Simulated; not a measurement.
# Tl2Pd6, r2SCAN: a self-consistent calculation at fixed positions

Program: an electronic-structure code (development build), plane waves with its own PAW datasets. The cell is a slab in vacuum. It was generated, and needn't be a real material.

## Input

Lengths are in Å, energies in eV and positions fractional. Keys for the starting density, mixing and convergence are left out.

```yaml
crystal:
  lattice:
    - [4.900678, 0.0, 0.0]
    - [1.679663, -3.734298, 0.0]
    - [0.0, 0.0, 14.438085]
  atoms:
    - { symbol: Tl, position: [0.043957, 0.948463, 0.044298] }
    - { symbol: Tl, position: [0.490909, 0.748454, 0.280367] }
    - { symbol: Pd, position: [0.901456, 0.069987, 0.223308] }
    - { symbol: Pd, position: [0.354048, 0.833427, 0.482979] }
    - { symbol: Pd, position: [0.662483, 0.653086, 0.104222] }
    - { symbol: Pd, position: [0.161161, 0.384889, 0.371887] }
    - { symbol: Pd, position: [0.292666, 0.340149, 0.182072] }
    - { symbol: Pd, position: [0.698865, 0.175215, 0.410342] }
kpoints:
  mp_grid: { grid: [4, 5, 1], shift: [0.5, 0.5, 0.0] }
magnetization:
  spin_polarized: false
scf:
  occupations: { method: gaussian, width: 0.0193 }
  lower_state_search: "off"
hamiltonian:
  pseudopotentials: { kind: paw }
  xc: r2scan
basis:
  ecutwfc: 500
```

## Result

- Free energy: -64829.2208 eV per cell, -8103.6526 eV per atom (its zero depends on the PAW datasets)
- Energy extrapolated to zero smearing: -64829.2208 eV per cell
- Valence electrons: 134
- k-points at the start of the run: 10
- Spin: not polarised

Electrons near each atom are the smooth valence density's integral over a sphere (radii in Å: Tl 1.40, Pd 1.40). The spheres may overlap, only waves up to 11 Å⁻¹ are summed, and the values aren't ionic charges.

| Atom | Electrons |
|---|---|
| Tl 1 | 11.31 |
| Tl 2 | 11.51 |
| Pd 3 | 17.40 |
| Pd 4 | 17.10 |
| Pd 5 | 17.30 |
| Pd 6 | 17.30 |
| Pd 7 | 17.41 |
| Pd 8 | 17.25 |

Long-wave Fourier components of the smooth valence density, as its integral over the cell times exp(-iG·r), in electrons:

| h k l | d, Å | Re | Im |
|---|---|---|---|
| 0 0 1 | 14.438 | -10.8 | -84.0 |
| 0 0 2 | 7.219 | -0.50 | -0.70 |
| 0 0 3 | 4.813 | -16.8 | -25.2 |
| 1 0 0 | 4.469 | -5.76 | -6.37 |
| 1 0 1 | 4.269 | 11.0 | 12.3 |
| 1 0 -1 | 4.269 | 12.8 | 10.3 |
| 1 0 2 | 3.800 | -0.14 | -1.97 |
| 1 0 -2 | 3.800 | -10.4 | -1.82 |
| 0 1 0 | 3.734 | 7.89 | -4.29 |
| 1 1 0 | 3.711 | 9.44 | -6.92 |
| 0 1 1 | 3.615 | -16.0 | 9.08 |
| 0 1 -1 | 3.615 | 7.54 | 8.22 |
| 0 0 4 | 3.610 | -2.86 | 16.6 |
| 1 1 1 | 3.594 | 0.33 | -2.33 |

This state isn't known to be the ground state.
